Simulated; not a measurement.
# Nb2Te8, a composed functional: a self-consistent calculation at fixed positions

Program: an electronic-structure code (development build), plane waves with its own PAW datasets. The cell matches entry 1539312 of the Crystallography Open Database, at 0.977 times its volume per atom.

## Input

Lengths are in Å, energies in eV and positions fractional. Keys for the starting density, mixing and convergence are left out.

```yaml
crystal:
  lattice:
    - [6.44837428, 0.0, 0.0]
    - [0.0, 6.44837428, 0.0]
    - [0.0, 0.0, 6.78374134]
  atoms:
    - { symbol: Nb, position: [0.0, 0.0, 0.25] }
    - { symbol: Nb, position: [0.0, 0.0, 0.75] }
    - { symbol: Te, position: [0.1425, 0.3316, 0.0] }
    - { symbol: Te, position: [0.6684, 0.1425, 0.0] }
    - { symbol: Te, position: [0.8575, 0.6684, 0.0] }
    - { symbol: Te, position: [0.3316, 0.8575, 0.0] }
    - { symbol: Te, position: [0.8575, 0.3316, 0.5] }
    - { symbol: Te, position: [0.3316, 0.1425, 0.5] }
    - { symbol: Te, position: [0.1425, 0.6684, 0.5] }
    - { symbol: Te, position: [0.6684, 0.8575, 0.5] }
kpoints:
  mp_grid: { grid: [3, 3, 3], shift: [0.5, 0.5, 0.0] }
magnetization:
  spin_polarized: false
scf:
  occupations: { method: fermi_dirac }
  lower_state_search: "off"
hamiltonian:
  pseudopotentials: { kind: paw }
  xc: { exchange: r2scan, correlation: pbe }
basis:
  ecutwfc: 500
```

## Result

- Free energy: -65084.8864 eV per cell, -6508.4886 eV per atom (its zero depends on the PAW datasets)
- Energy extrapolated to zero smearing: -65084.8302 eV per cell
- Valence electrons: 154
- k-points at the start of the run: 6
- Spin: not polarised

Electrons near each atom are the smooth valence density's integral over a sphere (radii in Å: Nb 1.40, Te 1.40). The spheres may overlap, only waves up to 11 Å⁻¹ are summed, and the values aren't ionic charges.

| Atom | Electrons |
|---|---|
| Nb 1 | 11.28 |
| Nb 2 | 11.28 |
| Te 3 | 14.14 |
| Te 4 | 14.14 |
| Te 5 | 14.14 |
| Te 6 | 14.14 |
| Te 7 | 14.14 |
| Te 8 | 14.14 |
| Te 9 | 14.14 |
| Te 10 | 14.14 |

Long-wave Fourier components of the smooth valence density, as its integral over the cell times exp(-iG·r), in electrons:

| h k l | d, Å | Re | Im |
|---|---|---|---|
| 0 1 0 | 6.448 | 29.5 | 0.00 |
| 1 0 0 | 6.448 | 29.5 | 0.00 |
| 1 1 0 | 4.560 | -11.1 | 0.00 |
| 1 -1 0 | 4.560 | -11.1 | 0.00 |
| 0 0 2 | 3.392 | 67.2 | 0.00 |
| 0 2 0 | 3.224 | -14.9 | 0.00 |
| 2 0 0 | 3.224 | -14.9 | 0.00 |
| 0 1 2 | 3.002 | -8.51 | 0.00 |
| 0 1 -2 | 3.002 | -8.51 | 0.00 |
| 1 0 2 | 3.002 | -8.51 | 0.00 |
| 1 0 -2 | 3.002 | -8.51 | 0.00 |
| 1 2 0 | 2.884 | 4.82 | 0.00 |
| 1 -2 0 | 2.884 | 4.82 | 0.00 |
| 2 1 0 | 2.884 | 4.82 | 0.00 |

This state isn't known to be the ground state.
